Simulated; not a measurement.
# LuS2Rb, PBE: a self-consistent calculation at fixed positions

Program: an electronic-structure code (development build), plane waves with its own PAW datasets. The cell matches entry 4030790 of the Crystallography Open Database, at 0.976 times its volume per atom.

## Input

Lengths are in Å, energies in eV and positions fractional. Keys for the starting density, mixing and convergence are left out.

```yaml
crystal:
  lattice:
    - [1.979606, 3.428772, 0.0]
    - [-1.979606, 3.428772, 0.0]
    - [0.0, -2.285848, 7.552037]
  atoms:
    - { symbol: Lu, position: [0.5, 0.5, 0.5] }
    - { symbol: S, position: [0.2303, 0.2303, 0.6909] }
    - { symbol: S, position: [0.7697, 0.7697, 0.3091] }
    - { symbol: Rb, position: [0.0, 0.0, 0.0] }
kpoints:
  mp_grid: { grid: [5, 5, 3], shift: [0.5, 0.5, 0.5] }
magnetization:
  spin_polarized: false
scf:
  occupations: { method: fermi_dirac }
  lower_state_search: "off"
hamiltonian:
  pseudopotentials: { kind: paw }
  xc: pbe
basis:
  ecutwfc: 420
```

## Result

- Free energy: -19811.1658 eV per cell, -4952.7914 eV per atom (its zero depends on the PAW datasets)
- Energy extrapolated to zero smearing: -19811.1658 eV per cell
- Valence electrons: 46
- k-points at the start of the run: 24
- Spin: not polarised

Electrons near each atom are the smooth valence density's integral over a sphere (radii in Å: Lu 1.40, S 1.32, Rb 1.40). The spheres may overlap, only waves up to 11 Å⁻¹ are summed, and the values aren't ionic charges.

| Atom | Electrons |
|---|---|
| Lu 1 | 22.84 |
| S 2 | 5.43 |
| S 3 | 5.43 |
| Rb 4 | 7.50 |

Long-wave Fourier components of the smooth valence density, as its integral over the cell times exp(-iG·r), in electrons:

| h k l | d, Å | Re | Im |
|---|---|---|---|
| 0 0 1 | 7.552 | -19.4 | 0.00 |
| 0 0 2 | 3.776 | 19.0 | 0.00 |
| 1 1 -1 | 3.390 | -12.6 | 0.00 |
| 0 1 0 | 3.390 | -12.6 | 0.00 |
| 1 0 0 | 3.390 | -12.6 | 0.00 |
| 1 1 0 | 3.282 | 16.6 | 0.00 |
| 0 1 -1 | 3.282 | 16.6 | 0.00 |
| 1 0 -1 | 3.282 | 16.6 | 0.00 |
| 0 1 1 | 2.933 | 25.6 | 0.00 |
| 1 0 1 | 2.933 | 25.6 | 0.00 |
| 1 1 -2 | 2.933 | 25.6 | 0.00 |
| 1 1 1 | 2.734 | -9.96 | 0.00 |
| 0 1 -2 | 2.734 | -9.96 | 0.00 |
| 1 0 -2 | 2.734 | -9.96 | 0.00 |

This state isn't known to be the ground state.
